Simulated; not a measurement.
# Tl2Pd2N2Se6, PBE: a self-consistent calculation at fixed positions

Program: an electronic-structure code (development build), plane waves with its own PAW datasets. The cell is a known structure type with other elements put in, then strained and with its atoms displaced. It was generated, and needn't be a real material.

## Input

Lengths are in Å, energies in eV and positions fractional. Keys for the starting density, mixing and convergence are left out.

```yaml
crystal:
  lattice:
    - [5.919464, 3.474858, 0.000975]
    - [5.918276, -3.47283, -0.009544]
    - [-1.868556, -3.484724, -6.985526]
  atoms:
    - { symbol: Tl, position: [0.031361, 0.29639, 0.75586] }
    - { symbol: Tl, position: [0.9585, 0.702163, 0.226592] }
    - { symbol: Pd, position: [0.254691, 0.754152, 0.005314] }
    - { symbol: Pd, position: [0.765605, 0.242541, 0.000746] }
    - { symbol: "N", position: [0.368836, 0.029463, 0.353217] }
    - { symbol: "N", position: [0.618927, 0.963497, 0.651198] }
    - { symbol: Se, position: [0.416051, 0.245312, 0.178288] }
    - { symbol: Se, position: [0.588401, 0.759385, 0.817124] }
    - { symbol: Se, position: [0.994562, 0.81648, 0.667745] }
    - { symbol: Se, position: [0.522132, 0.683518, 0.335165] }
    - { symbol: Se, position: [0.99968, 0.198885, 0.323325] }
    - { symbol: Se, position: [0.477509, 0.329246, 0.667777] }
kpoints:
  mp_grid: { grid: [4, 3, 3], shift: [0.5, 0.5, 0.0] }
magnetization:
  spin_polarized: false
scf:
  occupations: { method: fermi_dirac }
  lower_state_search: "off"
hamiltonian:
  pseudopotentials: { kind: paw }
  xc: pbe
basis:
  ecutwfc: 420
```

## Result

- Free energy: -70410.8684 eV per cell, -5867.5724 eV per atom (its zero depends on the PAW datasets)
- Energy extrapolated to zero smearing: -70410.7319 eV per cell
- Valence electrons: 168
- k-points at the start of the run: 18
- Spin: not polarised

Electrons near each atom are the smooth valence density's integral over a sphere (radii in Å: Tl 1.40, Pd 1.40, N 1.02, Se 1.40). The spheres may overlap, only waves up to 11 Å⁻¹ are summed, and the values aren't ionic charges.

| Atom | Electrons |
|---|---|
| Tl 1 | 11.13 |
| Tl 2 | 11.14 |
| Pd 3 | 17.20 |
| Pd 4 | 17.24 |
| N 5 | 4.46 |
| N 6 | 4.45 |
| Se 7 | 14.68 |
| Se 8 | 14.80 |
| Se 9 | 14.82 |
| Se 10 | 14.92 |
| Se 11 | 14.95 |
| Se 12 | 14.82 |

Long-wave Fourier components of the smooth valence density, as its integral over the cell times exp(-iG·r), in electrons:

| h k l | d, Å | Re | Im |
|---|---|---|---|
| 0 0 1 | 6.982 | 13.4 | -0.51 |
| 1 0 -1 | 5.753 | 8.07 | 0.58 |
| 0 1 0 | 5.744 | 2.54 | 0.14 |
| 1 1 0 | 5.719 | 16.5 | -2.65 |
| 0 1 1 | 5.224 | -10.3 | 0.25 |
| 1 0 0 | 5.213 | -8.51 | 1.12 |
| 1 1 -1 | 5.118 | 29.4 | -0.56 |
| 1 1 1 | 3.953 | 5.99 | 0.36 |
| 1 0 -2 | 3.933 | 5.40 | 0.92 |
| 0 1 -1 | 3.922 | 5.87 | -0.71 |
| 0 0 2 | 3.491 | -31.8 | -3.61 |
| 1 -1 -1 | 3.474 | -26.4 | -1.21 |
| 0 1 2 | 3.450 | -10.1 | 1.39 |
| 1 0 1 | 3.442 | -11.9 | -0.30 |

This state isn't known to be the ground state.
